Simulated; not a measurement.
# La3Na3Au3, PBE: a self-consistent calculation at fixed positions

Program: an electronic-structure code (development build), plane waves with its own PAW datasets. The cell is a known structure type with other elements put in, at an estimated volume. It was generated, and needn't be a real material.

## Input

Lengths are in Å, energies in eV and positions fractional. Keys for the starting density, mixing and convergence are left out.

```yaml
crystal:
  lattice:
    - [7.975129, 0.0, 0.0]
    - [-3.987564, 6.906665, 0.0]
    - [0.0, 0.0, 4.351567]
  atoms:
    - { symbol: La, position: [0.58449, 0.0, 0.0] }
    - { symbol: La, position: [0.41551, 0.41551, 0.0] }
    - { symbol: La, position: [0.0, 0.58449, 0.0] }
    - { symbol: Na, position: [0.239, 0.0, 0.5] }
    - { symbol: Na, position: [0.761, 0.761, 0.5] }
    - { symbol: Na, position: [0.0, 0.239, 0.5] }
    - { symbol: Au, position: [0.3333, 0.6667, 0.5] }
    - { symbol: Au, position: [0.6667, 0.3333, 0.5] }
    - { symbol: Au, position: [0.0, 0.0, 0.0] }
kpoints:
  mp_grid: { grid: [3, 3, 4], shift: [0.0, 0.0, 0.5] }
magnetization:
  spin_polarized: false
scf:
  occupations: { method: cold, width: 0.2784 }
  lower_state_search: "off"
hamiltonian:
  pseudopotentials: { kind: paw }
  xc: pbe
basis:
  ecutwfc: 420
```

## Result

- Free energy: -62661.4024 eV per cell, -6962.3780 eV per atom (its zero depends on the PAW datasets)
- Energy extrapolated to zero smearing: -62661.3718 eV per cell
- Valence electrons: 117
- k-points at the start of the run: 8
- Spin: not polarised

Electrons near each atom are the smooth valence density's integral over a sphere (radii in Å: La 1.40, Na 1.40, Au 1.40). The spheres may overlap, only waves up to 11 Å⁻¹ are summed, and the values aren't ionic charges.

| Atom | Electrons |
|---|---|
| La 1 | 8.15 |
| La 2 | 8.15 |
| La 3 | 8.15 |
| Na 4 | 8.45 |
| Na 5 | 8.45 |
| Na 6 | 8.45 |
| Au 7 | 17.84 |
| Au 8 | 17.84 |
| Au 9 | 17.84 |

Long-wave Fourier components of the smooth valence density, as its integral over the cell times exp(-iG·r), in electrons:

| h k l | d, Å | Re | Im |
|---|---|---|---|
| 0 1 0 | 6.907 | 3.13 | 0.00 |
| 1 0 0 | 6.907 | 3.13 | 0.00 |
| 1 -1 0 | 6.907 | 3.12 | 0.00 |
| 0 0 1 | 4.352 | -18.3 | 0.00 |
| 1 1 0 | 3.988 | 29.5 | -2.71 |
| 2 -1 0 | 3.988 | 29.5 | 2.71 |
| 1 -2 0 | 3.988 | 29.5 | -2.71 |
| 0 1 1 | 3.682 | 15.3 | 0.00 |
| 0 1 -1 | 3.682 | 15.3 | 0.00 |
| 1 0 1 | 3.682 | 15.3 | 0.00 |
| 1 0 -1 | 3.682 | 15.3 | 0.00 |
| 1 -1 1 | 3.682 | 15.4 | 0.00 |
| 1 -1 -1 | 3.682 | 15.4 | 0.00 |
| 0 2 0 | 3.453 | 2.75 | 0.00 |

This state isn't known to be the ground state.
